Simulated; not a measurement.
# La2Ni2Se6, a composed functional: a self-consistent calculation at fixed positions

Program: an electronic-structure code (development build), plane waves with its own PAW datasets. The cell is a known structure type with other elements put in, at an estimated volume. It was generated, and needn't be a real material.

## Input

Lengths are in Å, energies in eV and positions fractional. Keys for the starting density, mixing and convergence are left out.

```yaml
crystal:
  lattice:
    - [3.338251, 1.927344, 5.361058]
    - [-3.338251, 1.927344, 5.361058]
    - [0.0, -3.854676, 5.361058]
  atoms:
    - { symbol: La, position: [0.25, 0.25, 0.25] }
    - { symbol: La, position: [0.75, 0.75, 0.75] }
    - { symbol: Ni, position: [0.0, 0.0, 0.0] }
    - { symbol: Ni, position: [0.5, 0.5, 0.5] }
    - { symbol: Se, position: [0.7956, 0.7044, 0.25] }
    - { symbol: Se, position: [0.25, 0.7956, 0.7044] }
    - { symbol: Se, position: [0.7044, 0.25, 0.7956] }
    - { symbol: Se, position: [0.2044, 0.2956, 0.75] }
    - { symbol: Se, position: [0.75, 0.2044, 0.2956] }
    - { symbol: Se, position: [0.2956, 0.75, 0.2044] }
kpoints:
  mp_grid: { grid: [4, 4, 4], shift: [0.0, 0.0, 0.0] }
magnetization:
  spin_polarized: false
scf:
  occupations: { method: fermi_dirac }
  lower_state_search: "off"
hamiltonian:
  pseudopotentials: { kind: paw }
  xc: { exchange: r2scan, correlation: pbe }
basis:
  ecutwfc: 500
```

## Result

- Free energy: -57095.2594 eV per cell, -5709.5259 eV per atom (its zero depends on the PAW datasets)
- Energy extrapolated to zero smearing: -57095.1920 eV per cell
- Valence electrons: 154
- k-points at the start of the run: 13
- Spin: not polarised

Electrons near each atom are the smooth valence density's integral over a sphere (radii in Å: La 1.40, Ni 1.38, Se 1.40). The spheres may overlap, only waves up to 11 Å⁻¹ are summed, and the values aren't ionic charges.

| Atom | Electrons |
|---|---|
| La 1 | 8.07 |
| La 2 | 8.07 |
| Ni 3 | 17.98 |
| Ni 4 | 17.98 |
| Se 5 | 15.22 |
| Se 6 | 15.22 |
| Se 7 | 15.22 |
| Se 8 | 15.22 |
| Se 9 | 15.22 |
| Se 10 | 15.22 |

Long-wave Fourier components of the smooth valence density, as its integral over the cell times exp(-iG·r), in electrons:

| h k l | d, Å | Re | Im |
|---|---|---|---|
| 0 1 1 | 4.694 | 42.7 | 0.00 |
| 1 1 0 | 4.694 | 42.7 | 0.00 |
| 1 0 1 | 4.694 | 42.7 | 0.00 |
| 1 -1 0 | 3.338 | 12.5 | 0.00 |
| 0 1 -1 | 3.338 | 12.5 | 0.00 |
| 1 0 -1 | 3.338 | 12.5 | 0.00 |
| 1 2 1 | 3.301 | 16.1 | 0.00 |
| 2 1 1 | 3.301 | 16.1 | 0.00 |
| 1 1 2 | 3.301 | 16.1 | 0.00 |
| 0 2 1 | 2.834 | -23.4 | 0.00 |
| 1 2 0 | 2.834 | 23.4 | 0.00 |
| 2 0 1 | 2.834 | 23.4 | 0.00 |
| 2 1 0 | 2.834 | -23.4 | 0.00 |
| 0 1 2 | 2.834 | 23.4 | 0.00 |

This state isn't known to be the ground state.
